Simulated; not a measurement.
# Rb2PtCl6, PBEsol with spin-orbit coupling: a self-consistent calculation at fixed positions

Program: an electronic-structure code (development build), plane waves with its own PAW datasets. The cell is strained, with displaced atoms. It was generated, and needn't be a real material.

## Input

Lengths are in Å, energies in eV and positions fractional. Keys for the starting density, mixing and convergence are left out.

```yaml
crystal:
  lattice:
    - [0.011912, 4.838328, 4.916658]
    - [4.837065, 0.037873, 4.890697]
    - [4.877662, 4.852964, -0.002723]
  atoms:
    - { symbol: Rb, position: [0.243021, 0.265482, 0.231775] }
    - { symbol: Rb, position: [0.770227, 0.756605, 0.746747] }
    - { symbol: Pt, position: [0.995071, 0.014317, 0.991378] }
    - { symbol: Cl, position: [0.755513, 0.256819, 0.243517] }
    - { symbol: Cl, position: [0.223415, 0.782568, 0.219811] }
    - { symbol: Cl, position: [0.231758, 0.756231, 0.765453] }
    - { symbol: Cl, position: [0.777083, 0.222563, 0.765889] }
    - { symbol: Cl, position: [0.272808, 0.252968, 0.742902] }
    - { symbol: Cl, position: [0.762247, 0.744822, 0.266278] }
kpoints:
  mp_grid: { grid: [3, 3, 3], shift: [0.5, 0.0, 0.5] }
magnetization:
  noncollinear: true
  spin_orbit: true
scf:
  occupations: { method: fermi_dirac }
hamiltonian:
  pseudopotentials: { kind: paw_fr }
  xc: pbesol
basis:
  ecutwfc: 420
```

## Result

- Free energy: -25228.1376 eV per cell, -2803.1264 eV per atom (its zero depends on the PAW datasets)
- Energy extrapolated to zero smearing: -25228.1344 eV per cell
- Valence electrons: 78
- k-points at the start of the run: 14
- Spin: spinor wavefunctions, with every site's spin moment under 0.01 μB

Electrons near each atom are the smooth valence density's integral over a sphere (radii in Å: Rb 1.40, Pt 1.40, Cl 1.28). The spheres may overlap, only waves up to 11 Å⁻¹ are summed, and the values aren't ionic charges.

| Atom | Electrons |
|---|---|
| Rb 1 | 7.46 |
| Rb 2 | 7.45 |
| Pt 3 | 17.22 |
| Cl 4 | 6.18 |
| Cl 5 | 6.34 |
| Cl 6 | 6.21 |
| Cl 7 | 6.40 |
| Cl 8 | 6.12 |
| Cl 9 | 6.13 |

Long-wave Fourier components of the smooth valence density, as its integral over the cell times exp(-iG·r), in electrons:

| h k l | d, Å | Re | Im |
|---|---|---|---|
| 0 0 1 | 5.635 | 17.5 | 0.93 |
| 1 1 1 | 5.631 | 15.3 | -0.03 |
| 1 0 0 | 5.612 | 18.8 | 0.47 |
| 0 1 0 | 5.572 | 16.6 | -1.37 |
| 1 1 0 | 4.905 | 12.5 | 1.49 |
| 0 1 1 | 4.851 | 12.3 | 0.33 |
| 1 0 1 | 4.827 | 12.8 | -0.90 |
| 1 0 -1 | 3.459 | 13.5 | -1.62 |
| 2 1 1 | 3.449 | 13.6 | 1.39 |
| 1 1 2 | 3.440 | 13.3 | -0.58 |
| 1 2 1 | 3.439 | 13.2 | -0.52 |
| 0 1 -1 | 3.432 | 13.5 | -2.97 |
| 1 -1 0 | 3.403 | 13.5 | -0.01 |
| 2 1 0 | 2.956 | 12.1 | -0.19 |

This state isn't known to be the ground state.
